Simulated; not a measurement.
# Sn4Pr2Ni4, PBE: a self-consistent calculation at fixed positions

Program: an electronic-structure code (development build), plane waves with its own PAW datasets. The cell is a slab in vacuum. It was generated, and needn't be a real material.

## Input

Lengths are in Å, energies in eV and positions fractional. Keys for the starting density, mixing and convergence are left out.

```yaml
crystal:
  lattice:
    - [4.460617, 0.0, 0.0]
    - [-0.072863, 4.421553, 0.0]
    - [0.0, 0.0, 17.657278]
  atoms:
    - { symbol: Sn, position: [0.753379, 0.820916, 0.247634] }
    - { symbol: Sn, position: [0.273713, 0.402668, 0.535243] }
    - { symbol: Sn, position: [0.758666, 0.866048, 0.111589] }
    - { symbol: Sn, position: [0.266629, 0.345455, 0.416864] }
    - { symbol: Pr, position: [0.322942, 0.384881, 0.186547] }
    - { symbol: Pr, position: [0.821943, 0.812679, 0.445227] }
    - { symbol: Ni, position: [0.784086, 0.310753, 0.0403] }
    - { symbol: Ni, position: [0.354971, 0.82113, 0.313671] }
    - { symbol: Ni, position: [0.261279, 0.849833, 0.021265] }
    - { symbol: Ni, position: [0.786011, 0.290848, 0.322291] }
kpoints:
  mp_grid: { grid: [4, 4, 1], shift: [0.0, 0.0, 0.0] }
magnetization:
  spin_polarized: false
scf:
  occupations: { method: fermi_dirac }
  lower_state_search: "off"
hamiltonian:
  pseudopotentials: { kind: paw }
  xc: pbe
basis:
  ecutwfc: 420
```

## Result

- Free energy: -61317.2687 eV per cell, -6131.7269 eV per atom (its zero depends on the PAW datasets)
- Energy extrapolated to zero smearing: -61316.7345 eV per cell
- Valence electrons: 154
- k-points at the start of the run: 10
- Spin: not polarised

Electrons near each atom are the smooth valence density's integral over a sphere (radii in Å: Sn 1.40, Pr 1.40, Ni 1.38). The spheres may overlap, only waves up to 11 Å⁻¹ are summed, and the values aren't ionic charges.

| Atom | Electrons |
|---|---|
| Sn 1 | 12.93 |
| Sn 2 | 12.72 |
| Sn 3 | 12.59 |
| Sn 4 | 12.89 |
| Pr 5 | 10.42 |
| Pr 6 | 10.48 |
| Ni 7 | 17.32 |
| Ni 8 | 17.81 |
| Ni 9 | 17.08 |
| Ni 10 | 17.56 |

Long-wave Fourier components of the smooth valence density, as its integral over the cell times exp(-iG·r), in electrons:

| h k l | d, Å | Re | Im |
|---|---|---|---|
| 0 0 1 | 17.657 | -1.42 | -81.6 |
| 0 0 2 | 8.829 | 17.4 | 4.68 |
| 0 0 3 | 5.886 | 28.6 | -16.5 |
| 1 0 0 | 4.460 | -5.88 | 2.74 |
| 0 1 0 | 4.422 | -0.08 | 1.90 |
| 0 0 4 | 4.414 | 20.8 | -37.4 |
| 1 0 1 | 4.324 | 16.4 | 21.7 |
| 1 0 -1 | 4.324 | -11.7 | 8.12 |
| 0 1 1 | 4.289 | 22.6 | 4.05 |
| 0 1 -1 | 4.289 | 9.56 | 15.5 |
| 1 0 2 | 3.981 | 14.5 | -16.0 |
| 1 0 -2 | 3.981 | 4.02 | -13.1 |
| 0 1 2 | 3.954 | -3.43 | -9.09 |
| 0 1 -2 | 3.954 | -7.99 | -9.12 |

This state isn't known to be the ground state.
